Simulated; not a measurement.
# RhPt3Ba4, r2SCAN: a self-consistent calculation at fixed positions

Program: an electronic-structure code (development build), plane waves with its own PAW datasets. The cell is a crystal's, with a point defect. It was generated, and needn't be a real material.

## Input

Lengths are in Å, energies in eV and positions fractional. Keys for the starting density, mixing and convergence are left out.

```yaml
crystal:
  lattice:
    - [7.427275, 4.310011, 0.008191]
    - [-2.486966, 4.329423, 0.005933]
    - [0.00121, 0.008042, 5.341957]
  atoms:
    - { symbol: Rh, position: [0.003573, 0.99178, 0.024148] }
    - { symbol: Pt, position: [0.490097, 0.546945, 0.993836] }
    - { symbol: Pt, position: [0.016452, 0.047249, 0.507434] }
    - { symbol: Pt, position: [0.504446, 0.553975, 0.53529] }
    - { symbol: Ba, position: [0.148511, 0.5334, 0.249574] }
    - { symbol: Ba, position: [0.663818, 0.02112, 0.251405] }
    - { symbol: Ba, position: [0.362064, 0.99313, 0.735257] }
    - { symbol: Ba, position: [0.826279, 0.50503, 0.73226] }
kpoints:
  mp_grid: { grid: [2, 4, 4], shift: [0.0, 0.0, 0.5] }
magnetization:
  spin_polarized: false
scf:
  occupations: { method: fermi_dirac, width: 0.0165 }
  lower_state_search: "off"
hamiltonian:
  pseudopotentials: { kind: paw }
  xc: r2scan
basis:
  ecutwfc: 500
```

## Result

- Free energy: -67888.0454 eV per cell, -8486.0057 eV per atom (its zero depends on the PAW datasets)
- Energy extrapolated to zero smearing: -67888.0440 eV per cell
- Valence electrons: 111
- k-points at the start of the run: 16
- Spin: not polarised

Electrons near each atom are the smooth valence density's integral over a sphere (radii in Å: Rh 1.40, Pt 1.40, Ba 1.40). The spheres may overlap, only waves up to 11 Å⁻¹ are summed, and the values aren't ionic charges.

| Atom | Electrons |
|---|---|
| Rh 1 | 16.27 |
| Pt 2 | 17.17 |
| Pt 3 | 17.08 |
| Pt 4 | 17.23 |
| Ba 5 | 7.47 |
| Ba 6 | 7.44 |
| Ba 7 | 7.53 |
| Ba 8 | 7.46 |

Long-wave Fourier components of the smooth valence density, as its integral over the cell times exp(-iG·r), in electrons:

| h k l | d, Å | Re | Im |
|---|---|---|---|
| 1 0 0 | 8.587 | -1.74 | -1.19 |
| 0 0 1 | 5.342 | -1.83 | 2.38 |
| 0 1 0 | 4.993 | 0.35 | 6.70 |
| 1 0 1 | 4.540 | -1.27 | -7.04 |
| 1 0 -1 | 4.532 | -0.34 | 6.38 |
| 1 1 0 | 4.324 | 42.7 | -12.5 |
| 1 -1 0 | 4.308 | 40.1 | 9.89 |
| 2 0 0 | 4.294 | 47.0 | -2.72 |
| 0 1 1 | 3.652 | -1.15 | -0.51 |
| 0 1 -1 | 3.643 | 0.42 | 8.44 |
| 1 1 1 | 3.366 | 17.6 | 7.67 |
| 1 1 -1 | 3.356 | -14.0 | 6.76 |
| 1 -1 -1 | 3.355 | -11.2 | -4.79 |
| 1 -1 1 | 3.352 | 11.9 | 0.93 |

This state isn't known to be the ground state.
